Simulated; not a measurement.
# LaP, r2SCAN: a self-consistent calculation at fixed positions

Program: an electronic-structure code (development build), plane waves with its own PAW datasets. The cell matches entry 9008659 of the Crystallography Open Database, at 0.985 times its volume per atom.

## Input

Lengths are in Å, energies in eV and positions fractional. Keys for the starting density, mixing and convergence are left out.

```yaml
crystal:
  lattice:
    - [0.0, 2.99166626, 2.99166626]
    - [2.99166626, 0.0, 2.99166626]
    - [2.99166626, 2.99166626, 0.0]
  atoms:
    - { symbol: La, position: [0.0, 0.0, 0.0] }
    - { symbol: P, position: [0.5, 0.5, 0.5] }
kpoints:
  mp_grid: { grid: [5, 5, 5], shift: [0.0, 0.0, 0.0] }
magnetization:
  spin_polarized: false
scf:
  occupations: { method: fermi_dirac }
  lower_state_search: "off"
hamiltonian:
  pseudopotentials: { kind: paw }
  xc: r2scan
basis:
  ecutwfc: 500
```

## Result

- Free energy: -7027.4471 eV per cell, -3513.7236 eV per atom (its zero depends on the PAW datasets)
- Energy extrapolated to zero smearing: -7027.4396 eV per cell
- Valence electrons: 16
- k-points at the start of the run: 10
- Spin: not polarised

Electrons near each atom are the smooth valence density's integral over a sphere (radii in Å: La 1.40, P 1.39). The spheres may overlap, only waves up to 11 Å⁻¹ are summed, and the values aren't ionic charges.

| Atom | Electrons |
|---|---|
| La 1 | 8.18 |
| P 2 | 4.61 |

Long-wave Fourier components of the smooth valence density, as its integral over the cell times exp(-iG·r), in electrons:

| h k l | d, Å | Re | Im |
|---|---|---|---|
| 0 0 1 | 3.454 | 2.49 | 0.00 |
| 0 1 0 | 3.454 | 2.49 | 0.00 |
| 1 0 0 | 3.454 | 2.49 | 0.00 |
| 1 1 1 | 3.454 | 2.49 | 0.00 |
| 0 1 1 | 2.992 | 5.83 | 0.00 |
| 1 0 1 | 2.992 | 5.83 | 0.00 |
| 1 1 0 | 2.992 | 5.83 | 0.00 |
| 0 1 -1 | 2.115 | 2.16 | 0.00 |
| 1 0 -1 | 2.115 | 2.16 | 0.00 |
| 1 1 2 | 2.115 | 2.16 | 0.00 |
| 1 2 1 | 2.115 | 2.16 | 0.00 |
| 1 -1 0 | 2.115 | 2.16 | 0.00 |
| 2 1 1 | 2.115 | 2.16 | 0.00 |
| 0 1 2 | 1.804 | 0.91 | 0.00 |

This state isn't known to be the ground state.
